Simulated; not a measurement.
# Zr4Mo8, PBE: a self-consistent calculation at fixed positions

Program: an electronic-structure code (development build), plane waves with its own PAW datasets. The cell is a known structure type with other elements put in, then strained and with its atoms displaced. It was generated, and needn't be a real material.

## Input

Lengths are in Å, energies in eV and positions fractional. Keys for the starting density, mixing and convergence are left out.

```yaml
crystal:
  lattice:
    - [5.348269, -0.002238, 0.003124]
    - [-2.676073, 4.634534, 0.001783]
    - [0.005103, 0.00631, 8.735494]
  atoms:
    - { symbol: Zr, position: [0.325413, 0.63784, 0.062437] }
    - { symbol: Zr, position: [0.678379, 0.328762, 0.55811] }
    - { symbol: Zr, position: [0.329226, 0.654366, 0.450278] }
    - { symbol: Zr, position: [0.671028, 0.335307, 0.938896] }
    - { symbol: Mo, position: [0.842172, 0.660486, 0.253486] }
    - { symbol: Mo, position: [0.176054, 0.825891, 0.747238] }
    - { symbol: Mo, position: [0.329742, 0.157668, 0.25369] }
    - { symbol: Mo, position: [0.166423, 0.323684, 0.751025] }
    - { symbol: Mo, position: [0.828416, 0.167591, 0.257909] }
    - { symbol: Mo, position: [0.676505, 0.841464, 0.7552] }
    - { symbol: Mo, position: [0.985801, 0.981664, 0.98655] }
    - { symbol: Mo, position: [0.014642, 0.003185, 0.505121] }
kpoints:
  mp_grid: { grid: [4, 4, 2], shift: [0.0, 0.0, 0.5] }
magnetization:
  spin_polarized: false
scf:
  occupations: { method: fermi_dirac, width: 0.0596 }
  lower_state_search: "off"
hamiltonian:
  pseudopotentials: { kind: paw }
  xc: pbe
basis:
  ecutwfc: 420
```

## Result

- Free energy: -56384.3531 eV per cell, -4698.6961 eV per atom (its zero depends on the PAW datasets)
- Energy extrapolated to zero smearing: -56384.2919 eV per cell
- Valence electrons: 160
- k-points at the start of the run: 16
- Spin: not polarised

Electrons near each atom are the smooth valence density's integral over a sphere (radii in Å: Zr 1.40, Mo 1.40). The spheres may overlap, only waves up to 11 Å⁻¹ are summed, and the values aren't ionic charges.

| Atom | Electrons |
|---|---|
| Zr 1 | 9.99 |
| Zr 2 | 10.03 |
| Zr 3 | 10.03 |
| Zr 4 | 10.01 |
| Mo 5 | 12.86 |
| Mo 6 | 12.94 |
| Mo 7 | 12.86 |
| Mo 8 | 12.97 |
| Mo 9 | 12.85 |
| Mo 10 | 12.99 |
| Mo 11 | 12.93 |
| Mo 12 | 12.94 |

Long-wave Fourier components of the smooth valence density, as its integral over the cell times exp(-iG·r), in electrons:

| h k l | d, Å | Re | Im |
|---|---|---|---|
| 0 0 1 | 8.736 | -1.37 | 1.99 |
| 1 -1 0 | 4.634 | 13.5 | -0.40 |
| 0 1 0 | 4.633 | 13.8 | -0.60 |
| 1 0 0 | 4.630 | 16.6 | -0.18 |
| 0 0 2 | 4.368 | -16.8 | 2.74 |
| 0 1 1 | 4.096 | -8.61 | 3.55 |
| 1 0 1 | 4.094 | 6.48 | 2.41 |
| 1 -1 1 | 4.094 | -6.86 | 2.08 |
| 1 -1 -1 | 4.093 | 10.0 | -0.75 |
| 0 1 -1 | 4.091 | 6.60 | -0.72 |
| 1 0 -1 | 4.088 | -7.44 | 0.98 |
| 0 1 2 | 3.180 | -1.96 | 2.51 |
| 1 0 2 | 3.180 | -3.32 | 0.90 |
| 1 -1 2 | 3.179 | 0.74 | 2.19 |

This state isn't known to be the ground state.
